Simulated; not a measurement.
# Dy2As4Cu2, PBE: a self-consistent calculation at fixed positions

Program: an electronic-structure code (development build), plane waves with its own PAW datasets. The cell matches entry 8100826 of the Crystallography Open Database, at 1.024 times its volume per atom.

## Input

Lengths are in Å, energies in eV and positions fractional. Keys for the starting density, mixing and convergence are left out.

```yaml
crystal:
  lattice:
    - [3.91505405, 0.0, 0.0]
    - [0.0, 3.91505405, 0.0]
    - [0.0, 0.0, 9.92573049]
  atoms:
    - { symbol: Dy, position: [0.25, 0.25, 0.23753], spin: 5.0 }
    - { symbol: Dy, position: [0.75, 0.75, 0.76247], spin: -5.0 }
    - { symbol: As, position: [0.75, 0.25, 0.0] }
    - { symbol: As, position: [0.25, 0.75, 0.0] }
    - { symbol: As, position: [0.75, 0.75, 0.33898] }
    - { symbol: As, position: [0.25, 0.25, 0.66102] }
    - { symbol: Cu, position: [0.75, 0.25, 0.5], spin: 1.0 }
    - { symbol: Cu, position: [0.25, 0.75, 0.5], spin: -1.0 }
kpoints:
  mp_grid: { grid: [5, 5, 2], shift: [0.5, 0.5, 0.5] }
magnetization:
  spin_polarized: true
scf:
  occupations: { method: fermi_dirac }
hamiltonian:
  pseudopotentials: { kind: paw }
  xc: pbe
basis:
  ecutwfc: 420
```

## Result

- Free energy: -53891.9468 eV per cell, -6736.4933 eV per atom (its zero depends on the PAW datasets)
- Energy extrapolated to zero smearing: -53891.7649 eV per cell
- Valence electrons: 138
- k-points at the start of the run: 25 (the crystal's symmetry wasn't imposed)
- Spin: collinear
- Total spin moment of the cell: about 0.0 μB

Electrons near each atom are the smooth valence density's integral over a sphere (radii in Å: Dy 1.40, As 1.40, Cu 1.40). The spheres may overlap, only waves up to 11 Å⁻¹ are summed, and the values aren't ionic charges. The spin moments are the program's own, from other spheres that don't overlap.

| Atom | Electrons | Spin moment, μB |
|---|---|---|
| Dy 1 | 17.81 | 4.72 |
| Dy 2 | 17.81 | -4.72 |
| As 3 | 13.99 | 0.00 |
| As 4 | 13.99 | 0.00 |
| As 5 | 14.29 | 0.00 |
| As 6 | 14.29 | 0.00 |
| Cu 7 | 18.64 | 0.00 |
| Cu 8 | 18.64 | 0.00 |

Long-wave Fourier components of the smooth valence density, as its integral over the cell times exp(-iG·r), in electrons:

| h k l | d, Å | Re | Im |
|---|---|---|---|
| 0 0 1 | 9.926 | -20.5 | 0.00 |
| 0 0 2 | 4.963 | 16.0 | 0.00 |
| 0 1 1 | 3.642 | -9.16 | 0.00 |
| 0 1 -1 | 3.642 | 9.16 | 0.00 |
| 1 0 1 | 3.642 | -9.16 | 0.00 |
| 1 0 -1 | 3.642 | 9.16 | 0.00 |
| 0 0 3 | 3.309 | 5.91 | 0.00 |
| 0 1 2 | 3.074 | -22.4 | 0.00 |
| 0 1 -2 | 3.074 | 22.4 | 0.00 |
| 1 0 2 | 3.074 | -22.4 | 0.00 |
| 1 0 -2 | 3.074 | 22.4 | 0.00 |
| 1 1 0 | 2.768 | 4.43 | 0.00 |
| 1 -1 0 | 2.768 | -4.42 | 0.00 |
| 1 1 1 | 2.667 | -0.95 | 0.00 |

This state isn't known to be the ground state. An open f shell has many self-consistent states, and a run often ends in a higher one.
